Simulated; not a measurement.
# Tm3CGe8, r2SCAN: a self-consistent calculation at fixed positions

Program: an electronic-structure code (development build), plane waves with its own PAW datasets. The cell is a crystal's, with a point defect. It was generated, and needn't be a real material.

## Input

Lengths are in Å, energies in eV and positions fractional. Keys for the starting density, mixing and convergence are left out.

```yaml
crystal:
  lattice:
    - [3.840354, -0.022706, 0.01574]
    - [1.949623, -7.6836, -3.744408]
    - [-0.030404, 0.000519, -7.505611]
  atoms:
    - { symbol: Tm, position: [0.132211, 0.787109, 0.477159], spin: 2.0 }
    - { symbol: Tm, position: [0.115474, 0.776684, 0.965403], spin: -2.0 }
    - { symbol: Tm, position: [0.91438, 0.212086, 0.008253], spin: 2.0 }
    - { symbol: C, position: [0.895852, 0.203703, 0.54381] }
    - { symbol: Ge, position: [0.681015, 0.49305, 0.128735] }
    - { symbol: Ge, position: [0.757763, 0.537309, 0.601361] }
    - { symbol: Ge, position: [0.216052, 0.525869, 0.361902] }
    - { symbol: Ge, position: [0.248155, 0.501879, 0.88488] }
    - { symbol: Ge, position: [0.430097, 0.091459, 0.330117] }
    - { symbol: Ge, position: [0.415476, 0.09405, 0.836696] }
    - { symbol: Ge, position: [0.593439, 0.847197, 0.224881] }
    - { symbol: Ge, position: [0.576484, 0.918795, 0.615931] }
kpoints:
  mp_grid: { grid: [5, 3, 3], shift: [0.5, 0.0, 0.5] }
magnetization:
  spin_polarized: true
scf:
  occupations: { method: fermi_dirac }
hamiltonian:
  pseudopotentials: { kind: paw }
  xc: r2scan
total_charge: 1
basis:
  ecutwfc: 500
```

## Result

- Free energy: -73449.8868 eV per cell, -6120.8239 eV per atom (its zero depends on the PAW datasets)
- Energy extrapolated to zero smearing: -73449.7288 eV per cell
- Valence electrons: 184
- k-points at the start of the run: 23
- Spin: collinear
- Total spin moment of the cell: about 1.8 μB

Electrons near each atom are the smooth valence density's integral over a sphere (radii in Å: Tm 1.40, C 1.06, Ge 1.40). The spheres may overlap, only waves up to 11 Å⁻¹ are summed, and the values aren't ionic charges. The spin moments are the program's own, from other spheres that don't overlap.

| Atom | Electrons | Spin moment, μB |
|---|---|---|
| Tm 1 | 21.26 | 1.76 |
| Tm 2 | 20.90 | -1.71 |
| Tm 3 | 20.84 | 1.73 |
| C 4 | 2.97 | -0.03 |
| Ge 5 | 12.97 | 0.00 |
| Ge 6 | 12.97 | 0.01 |
| Ge 7 | 12.90 | 0.01 |
| Ge 8 | 13.07 | 0.00 |
| Ge 9 | 13.40 | 0.00 |
| Ge 10 | 12.87 | 0.00 |
| Ge 11 | 13.17 | 0.00 |
| Ge 12 | 13.49 | 0.00 |

Long-wave Fourier components of the smooth valence density, as its integral over the cell times exp(-iG·r), in electrons:

| h k l | d, Å | Re | Im |
|---|---|---|---|
| 0 1 0 | 7.672 | 3.60 | 25.0 |
| 0 0 1 | 6.742 | 9.91 | -5.93 |
| 0 1 1 | 6.742 | -0.74 | -21.5 |
| 0 1 -1 | 4.227 | -7.49 | -24.3 |
| 0 2 1 | 4.226 | -13.4 | -4.87 |
| 0 2 0 | 3.836 | 1.60 | -4.05 |
| 0 1 2 | 3.753 | -1.53 | 17.0 |
| 1 1 0 | 3.736 | 2.55 | 4.95 |
| 1 0 0 | 3.715 | 2.83 | -13.9 |
| 1 0 -1 | 3.430 | 10.6 | -3.66 |
| 1 1 1 | 3.407 | 15.8 | -7.60 |
| 0 0 2 | 3.371 | 33.1 | 13.3 |
| 0 2 2 | 3.371 | -21.1 | -0.98 |
| 1 1 -1 | 3.144 | 22.8 | -4.78 |

This state isn't known to be the ground state. An open f shell has many self-consistent states, and a run often ends in a higher one.
